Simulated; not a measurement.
# IrMn2FeN, HSE06: a self-consistent calculation at fixed positions

Program: an electronic-structure code (development build), plane waves with its own PAW datasets. The cell is a crystal's, with a point defect. It was generated, and needn't be a real material.

## Input

Lengths are in Å, energies in eV and positions fractional. Keys for the starting density, mixing and convergence are left out.

```yaml
crystal:
  lattice:
    - [3.955843, 0.059811, -0.062372]
    - [0.059811, 3.946676, 0.058389]
    - [-0.062372, 0.058389, 4.105723]
  atoms:
    - { symbol: Ir, position: [0.015781, 0.962223, 0.001164] }
    - { symbol: Mn, position: [0.927027, 0.591553, 0.50019] }
    - { symbol: Mn, position: [0.552197, 0.019873, 0.455408] }
    - { symbol: Fe, position: [0.522132, 0.437372, 0.040746] }
    - { symbol: "N", position: [0.535348, 0.48953, 0.466907] }
kpoints:
  mp_grid: { grid: [3, 3, 3], shift: [0, 0, 0] }
magnetization:
  spin_polarized: false
scf:
  occupations: { method: fermi_dirac }
hamiltonian:
  pseudopotentials: { kind: paw }
  xc: hse06
basis:
  ecutwfc: 420
```

## Result

The hybrid ran on the mesh above. Its free energy and density were then corrected to a 5×5×5 mesh, by adding the change that a PBE run showed between the two meshes.

- Free energy: -24587.5063 eV per cell, -4917.5013 eV per atom (its zero depends on the PAW datasets)
- Valence electrons: 68
- k-points at the start of the run: 14
- Spin: not polarised

Electrons near each atom are the smooth valence density's integral over a sphere (radii in Å: Ir 1.40, Mn 1.40, Fe 1.40, N 1.02). The spheres may overlap, only waves up to 11 Å⁻¹ are summed, and the values aren't ionic charges.

| Atom | Electrons |
|---|---|
| Ir 1 | 15.86 |
| Mn 2 | 15.63 |
| Mn 3 | 15.13 |
| Fe 4 | 16.16 |
| N 5 | 5.39 |

Long-wave Fourier components of the smooth valence density, as its integral over the cell times exp(-iG·r), in electrons:

| h k l | d, Å | Re | Im |
|---|---|---|---|
| 0 0 1 | 4.103 | -2.20 | -7.68 |
| 1 0 0 | 3.953 | -4.97 | 10.7 |
| 0 1 0 | 3.944 | -2.00 | 2.65 |
| 1 0 -1 | 2.893 | 0.56 | -14.0 |
| 0 1 1 | 2.886 | -0.27 | -5.56 |
| 1 1 0 | 2.836 | 4.07 | 9.16 |
| 1 0 1 | 2.803 | 3.25 | -1.66 |
| 0 1 -1 | 2.802 | 2.51 | -6.34 |
| 1 -1 0 | 2.750 | 6.26 | -15.9 |
| 1 1 -1 | 2.334 | 28.1 | -0.01 |
| 1 1 1 | 2.332 | 31.2 | -1.71 |
| 1 -1 -1 | 2.331 | 25.8 | -0.26 |
| 1 -1 1 | 2.240 | 22.8 | -0.99 |
| 0 0 2 | 2.051 | 29.5 | 0.55 |

This state isn't known to be the ground state.
